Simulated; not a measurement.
# LuO6RuBa2, r2SCAN: a self-consistent calculation at fixed positions

Program: an electronic-structure code (development build), plane waves with its own PAW datasets. The cell is strained, with displaced atoms. It was generated, and needn't be a real material.

## Input

Lengths are in Å, energies in eV and positions fractional. Keys for the starting density, mixing and convergence are left out.

```yaml
crystal:
  lattice:
    - [-0.005157, 4.188504, 4.307833]
    - [4.323437, 0.096077, 4.206599]
    - [4.371968, 4.135801, 0.047546]
  atoms:
    - { symbol: Lu, position: [0.994329, 0.985531, 0.002315] }
    - { symbol: O, position: [0.768288, 0.257424, 0.239366] }
    - { symbol: O, position: [0.282176, 0.754489, 0.262999] }
    - { symbol: O, position: [0.246236, 0.721178, 0.757952] }
    - { symbol: O, position: [0.751608, 0.253532, 0.734089] }
    - { symbol: O, position: [0.268019, 0.254995, 0.754525] }
    - { symbol: O, position: [0.764116, 0.724828, 0.253238] }
    - { symbol: Ru, position: [0.489276, 0.494654, 0.511539] }
    - { symbol: Ba, position: [0.259466, 0.228637, 0.242335] }
    - { symbol: Ba, position: [0.745703, 0.753703, 0.737538] }
kpoints:
  mp_grid: { grid: [4, 4, 4], shift: [0.0, 0.0, 0.0] }
magnetization:
  spin_polarized: false
scf:
  occupations: { method: fermi_dirac }
  lower_state_search: "off"
hamiltonian:
  pseudopotentials: { kind: paw }
  xc: r2scan
basis:
  ecutwfc: 500
```

## Result

- Free energy: -35985.0133 eV per cell, -3598.5013 eV per atom (its zero depends on the PAW datasets)
- Energy extrapolated to zero smearing: -35984.8814 eV per cell
- Valence electrons: 97
- k-points at the start of the run: 36
- Spin: not polarised

Electrons near each atom are the smooth valence density's integral over a sphere (radii in Å: Lu 1.40, O 0.95, Ru 1.40, Ba 1.40). The spheres may overlap, only waves up to 11 Å⁻¹ are summed, and the values aren't ionic charges.

| Atom | Electrons |
|---|---|
| Lu 1 | 23.25 |
| O 2 | 5.63 |
| O 3 | 5.70 |
| O 4 | 5.66 |
| O 5 | 5.70 |
| O 6 | 5.67 |
| O 7 | 5.68 |
| Ru 8 | 15.43 |
| Ba 9 | 7.36 |
| Ba 10 | 7.34 |

Long-wave Fourier components of the smooth valence density, as its integral over the cell times exp(-iG·r), in electrons:

| h k l | d, Å | Re | Im |
|---|---|---|---|
| 1 0 0 | 4.946 | 7.46 | 0.11 |
| 1 1 1 | 4.939 | 3.33 | 2.32 |
| 0 0 1 | 4.859 | 7.93 | 0.53 |
| 0 1 0 | 4.787 | 7.02 | 1.35 |
| 0 1 1 | 4.350 | 31.6 | -0.84 |
| 1 1 0 | 4.231 | 31.1 | 2.55 |
| 1 0 1 | 4.112 | 31.7 | -0.86 |
| 1 0 -1 | 3.053 | 24.7 | 1.81 |
| 1 2 1 | 3.014 | 24.1 | 2.97 |
| 1 1 2 | 3.004 | 24.5 | 2.25 |
| 2 1 1 | 3.003 | 24.8 | 7.35 |
| 1 -1 0 | 2.973 | 24.0 | -0.83 |
| 0 1 -1 | 2.897 | 23.3 | 2.74 |
| 1 -1 -1 | 2.613 | 8.72 | -1.65 |

This state isn't known to be the ground state.
